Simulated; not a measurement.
# F5TiRb2K, HSE06: a self-consistent calculation at fixed positions

Program: an electronic-structure code (development build), plane waves with its own PAW datasets. The cell is a crystal's, with a point defect. It was generated, and needn't be a real material.

## Input

Lengths are in Å, energies in eV and positions fractional. Keys for the starting density, mixing and convergence are left out.

```yaml
crystal:
  lattice:
    - [0.002207, 4.426278, 4.431207]
    - [4.432229, 0.001992, 4.431423]
    - [4.435033, 4.429298, -0.000812]
  atoms:
    - { symbol: F, position: [0.796973, 0.203054, 0.224584] }
    - { symbol: F, position: [0.212221, 0.76993, 0.230324] }
    - { symbol: F, position: [0.224999, 0.788777, 0.785269] }
    - { symbol: F, position: [0.775921, 0.211765, 0.786668] }
    - { symbol: F, position: [0.776381, 0.769697, 0.236318] }
    - { symbol: Ti, position: [0.986352, 0.007471, 0.007877] }
    - { symbol: Rb, position: [0.249499, 0.240949, 0.24786] }
    - { symbol: Rb, position: [0.761031, 0.73379, 0.747904] }
    - { symbol: K, position: [0.494805, 0.506236, 0.492566] }
kpoints:
  mp_grid: { grid: [2, 2, 2], shift: [0, 0, 0] }
magnetization:
  spin_polarized: false
scf:
  occupations: { method: fermi_dirac }
hamiltonian:
  pseudopotentials: { kind: paw }
  xc: hse06
basis:
  ecutwfc: 420
```

## Result

The hybrid ran on the mesh above. Its free energy and density were then corrected to a 4×4×4 mesh, by adding the change that a PBE run showed between the two meshes.

- Free energy: -14628.4406 eV per cell, -1625.3823 eV per atom (its zero depends on the PAW datasets)
- Valence electrons: 74
- k-points at the start of the run: 8
- Spin: not polarised

Electrons near each atom are the smooth valence density's integral over a sphere (radii in Å: F 0.96, Ti 1.40, Rb 1.40, K 1.40). The spheres may overlap, only waves up to 11 Å⁻¹ are summed, and the values aren't ionic charges.

| Atom | Electrons |
|---|---|
| F 1 | 6.79 |
| F 2 | 6.77 |
| F 3 | 6.76 |
| F 4 | 6.77 |
| F 5 | 6.77 |
| Ti 6 | 11.68 |
| Rb 7 | 7.46 |
| Rb 8 | 7.45 |
| K 9 | 7.93 |

Long-wave Fourier components of the smooth valence density, as its integral over the cell times exp(-iG·r), in electrons:

| h k l | d, Å | Re | Im |
|---|---|---|---|
| 0 0 1 | 5.118 | 7.93 | -7.38 |
| 1 1 1 | 5.117 | 9.23 | 5.72 |
| 0 1 0 | 5.114 | 8.97 | 6.47 |
| 1 0 0 | 5.114 | 9.57 | 6.64 |
| 0 1 1 | 4.433 | 11.6 | -2.04 |
| 1 1 0 | 4.432 | 22.7 | 2.06 |
| 1 0 1 | 4.427 | 11.0 | -0.62 |
| 1 0 -1 | 3.134 | 16.6 | 3.22 |
| 1 1 2 | 3.134 | 6.36 | 1.12 |
| 1 2 1 | 3.134 | 17.2 | 4.12 |
| 0 1 -1 | 3.132 | 16.6 | 0.64 |
| 2 1 1 | 3.132 | 16.5 | 0.67 |
| 1 -1 0 | 3.131 | 6.67 | 1.21 |
| 0 1 2 | 2.674 | -2.07 | -6.19 |

This state isn't known to be the ground state.
